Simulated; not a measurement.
# Mg3NCl3, PBE: a self-consistent calculation at fixed positions

Program: an electronic-structure code (development build), plane waves with its own PAW datasets. The cell is a known structure type with other elements put in, then strained and with its atoms displaced. It was generated, and needn't be a real material.

## Input

Lengths are in Å, energies in eV and positions fractional. Keys for the starting density, mixing and convergence are left out.

```yaml
crystal:
  lattice:
    - [4.951376, -0.000893, -0.145216]
    - [-0.000893, 4.96798, 0.028803]
    - [-0.145216, 0.028803, 4.949079]
  atoms:
    - { symbol: Mg, position: [0.981025, 0.471128, 0.502705] }
    - { symbol: Mg, position: [0.467318, 0.997203, 0.476083] }
    - { symbol: Mg, position: [0.476135, 0.506085, 0.995149] }
    - { symbol: "N", position: [0.541777, 0.492894, 0.510878] }
    - { symbol: Cl, position: [0.495536, 0.961435, 0.983896] }
    - { symbol: Cl, position: [0.030945, 0.485193, 0.97191] }
    - { symbol: Cl, position: [0.968888, 0.999876, 0.493833] }
kpoints:
  mp_grid: { grid: [4, 4, 4], shift: [0.0, 0.5, 0.0] }
magnetization:
  spin_polarized: false
scf:
  occupations: { method: fermi_dirac }
  lower_state_search: "off"
hamiltonian:
  pseudopotentials: { kind: paw }
  xc: pbe
basis:
  ecutwfc: 420
```

## Result

- Free energy: -9401.3511 eV per cell, -1343.0502 eV per atom (its zero depends on the PAW datasets)
- Energy extrapolated to zero smearing: -9401.3511 eV per cell
- Valence electrons: 56
- k-points at the start of the run: 32
- Spin: not polarised

Electrons near each atom are the smooth valence density's integral over a sphere (radii in Å: Mg 1.40, N 1.02, Cl 1.28). The spheres may overlap, only waves up to 11 Å⁻¹ are summed, and the values aren't ionic charges.

| Atom | Electrons |
|---|---|
| Mg 1 | 9.15 |
| Mg 2 | 8.98 |
| Mg 3 | 9.20 |
| N 4 | 4.61 |
| Cl 5 | 6.36 |
| Cl 6 | 6.38 |
| Cl 7 | 6.35 |

Long-wave Fourier components of the smooth valence density, as its integral over the cell times exp(-iG·r), in electrons:

| h k l | d, Å | Re | Im |
|---|---|---|---|
| 0 1 0 | 4.968 | -7.57 | -0.44 |
| 1 0 0 | 4.945 | -7.41 | -0.93 |
| 0 0 1 | 4.942 | -7.57 | 0.78 |
| 1 0 -1 | 3.603 | -8.02 | -4.35 |
| 0 1 1 | 3.524 | -7.82 | 0.12 |
| 1 1 0 | 3.505 | -7.20 | -3.80 |
| 1 -1 0 | 3.504 | -7.67 | 2.29 |
| 0 1 -1 | 3.484 | -7.79 | 4.64 |
| 1 0 1 | 3.398 | -7.93 | -2.35 |
| 1 -1 -1 | 2.928 | 7.83 | 4.03 |
| 1 1 -1 | 2.905 | 7.21 | 3.66 |
| 1 1 1 | 2.815 | 7.32 | 4.21 |
| 1 -1 1 | 2.794 | 7.56 | 4.45 |
| 0 2 0 | 2.484 | 29.1 | 3.95 |

This state isn't known to be the ground state.
